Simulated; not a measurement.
# SmTe3, a composed functional: a self-consistent calculation at fixed positions

Program: an electronic-structure code (development build), plane waves with its own PAW datasets. The cell is a known structure type with other elements put in, then strained and with its atoms displaced. It was generated, and needn't be a real material.

## Input

Lengths are in Å, energies in eV and positions fractional. Keys for the starting density, mixing and convergence are left out.

```yaml
crystal:
  lattice:
    - [4.815142, -0.090438, 0.033102]
    - [-0.090438, 5.037765, -0.029702]
    - [0.033102, -0.029702, 4.862388]
  atoms:
    - { symbol: Sm, position: [0.982253, 0.988826, 0.99879] }
    - { symbol: Te, position: [0.032623, 0.492495, 0.504596] }
    - { symbol: Te, position: [0.532286, 0.998629, 0.504167] }
    - { symbol: Te, position: [0.489698, 0.52029, 0.985847] }
kpoints:
  mp_grid: { grid: [4, 4, 4], shift: [0.5, 0.5, 0.5] }
magnetization:
  spin_polarized: false
scf:
  occupations: { method: fermi_dirac }
  lower_state_search: "off"
hamiltonian:
  pseudopotentials: { kind: paw }
  xc: { exchange: { rpbe: 0.5, pbe: 0.5 }, correlation: pbesol }
basis:
  ecutwfc: 420
```

## Result

- Free energy: -29242.5254 eV per cell, -7310.6313 eV per atom (its zero depends on the PAW datasets)
- Energy extrapolated to zero smearing: -29242.1273 eV per cell
- Valence electrons: 64
- k-points at the start of the run: 32
- Spin: not polarised

Electrons near each atom are the smooth valence density's integral over a sphere (radii in Å: Sm 1.40, Te 1.40). The spheres may overlap, only waves up to 11 Å⁻¹ are summed, and the values aren't ionic charges.

| Atom | Electrons |
|---|---|
| Sm 1 | 13.64 |
| Te 2 | 14.03 |
| Te 3 | 14.07 |
| Te 4 | 14.04 |

Long-wave Fourier components of the smooth valence density, as its integral over the cell times exp(-iG·r), in electrons:

| h k l | d, Å | Re | Im |
|---|---|---|---|
| 0 1 0 | 5.035 | -0.47 | 2.03 |
| 0 0 1 | 4.862 | -0.66 | 1.92 |
| 1 0 0 | 4.812 | -0.68 | 0.55 |
| 1 -1 0 | 3.544 | -0.36 | 7.38 |
| 0 1 -1 | 3.518 | -0.56 | 3.36 |
| 0 1 1 | 3.477 | -0.80 | 1.60 |
| 1 0 1 | 3.443 | -0.68 | -0.36 |
| 1 1 0 | 3.417 | -0.66 | 4.82 |
| 1 0 -1 | 3.398 | -0.82 | 1.25 |
| 1 -1 1 | 2.889 | 34.6 | -1.71 |
| 1 -1 -1 | 2.840 | 34.5 | -2.41 |
| 1 1 1 | 2.798 | 34.0 | -1.78 |
| 1 1 -1 | 2.793 | 34.0 | -2.51 |
| 0 2 0 | 2.518 | 30.5 | -0.09 |

This state isn't known to be the ground state.
